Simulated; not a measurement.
# Co6MgTl4, r2SCAN: a self-consistent calculation at fixed positions

Program: an electronic-structure code (development build), plane waves with its own PAW datasets. The cell is a known structure type with other elements put in, at an estimated volume. It was generated, and needn't be a real material.

## Input

Lengths are in Å, energies in eV and positions fractional. Keys for the starting density, mixing and convergence are left out.

```yaml
crystal:
  lattice:
    - [3.604324, 6.242871, 0.0]
    - [-3.604324, 6.242871, 0.0]
    - [0.0, 0.0, 3.686675]
  atoms:
    - { symbol: Co, position: [0.5355, 0.929, 0.0] }
    - { symbol: Co, position: [0.929, 0.5355, 0.0] }
    - { symbol: Co, position: [0.5355, 0.5355, 0.0] }
    - { symbol: Co, position: [0.1996, 0.6008, 0.5] }
    - { symbol: Co, position: [0.6008, 0.1996, 0.5] }
    - { symbol: Co, position: [0.1996, 0.1996, 0.5] }
    - { symbol: Mg, position: [0.0, 0.0, 0.0] }
    - { symbol: Tl, position: [0.8151, 0.3698, 0.5] }
    - { symbol: Tl, position: [0.3698, 0.8151, 0.5] }
    - { symbol: Tl, position: [0.8151, 0.8151, 0.5] }
    - { symbol: Tl, position: [0.3333, 0.3334, 0.0] }
kpoints:
  mp_grid: { grid: [3, 3, 5], shift: [0.0, 0.0, 0.5] }
magnetization:
  spin_polarized: false
scf:
  occupations: { method: fermi_dirac }
  lower_state_search: "off"
hamiltonian:
  pseudopotentials: { kind: paw }
  xc: r2scan
basis:
  ecutwfc: 500
```

## Result

- Free energy: -78539.0526 eV per cell, -7139.9139 eV per atom (its zero depends on the PAW datasets)
- Energy extrapolated to zero smearing: -78538.7758 eV per cell
- Valence electrons: 164
- k-points at the start of the run: 12
- Spin: not polarised

Electrons near each atom are the smooth valence density's integral over a sphere (radii in Å: Co 1.39, Mg 1.40, Tl 1.40). The spheres may overlap, only waves up to 11 Å⁻¹ are summed, and the values aren't ionic charges.

| Atom | Electrons |
|---|---|
| Co 1 | 16.74 |
| Co 2 | 16.74 |
| Co 3 | 16.74 |
| Co 4 | 16.85 |
| Co 5 | 16.85 |
| Co 6 | 16.85 |
| Mg 7 | 8.87 |
| Tl 8 | 11.84 |
| Tl 9 | 11.84 |
| Tl 10 | 11.84 |
| Tl 11 | 11.98 |

Long-wave Fourier components of the smooth valence density, as its integral over the cell times exp(-iG·r), in electrons:

| h k l | d, Å | Re | Im |
|---|---|---|---|
| 0 1 0 | 6.243 | -14.8 | -4.22 |
| 1 0 0 | 6.243 | -14.8 | -4.22 |
| 1 1 0 | 6.243 | -14.8 | 4.22 |
| 0 0 1 | 3.687 | -9.09 | 0.00 |
| 1 -1 0 | 3.604 | -7.91 | 0.01 |
| 1 2 0 | 3.604 | -7.91 | -0.01 |
| 2 1 0 | 3.604 | -7.91 | 0.00 |
| 0 1 1 | 3.175 | -8.59 | 14.0 |
| 0 1 -1 | 3.175 | -8.59 | 14.0 |
| 1 0 1 | 3.175 | -8.58 | 14.0 |
| 1 0 -1 | 3.175 | -8.58 | 14.0 |
| 1 1 1 | 3.175 | -8.58 | -14.0 |
| 1 1 -1 | 3.175 | -8.58 | -14.0 |
| 0 2 0 | 3.121 | 7.62 | -4.76 |

This state isn't known to be the ground state.
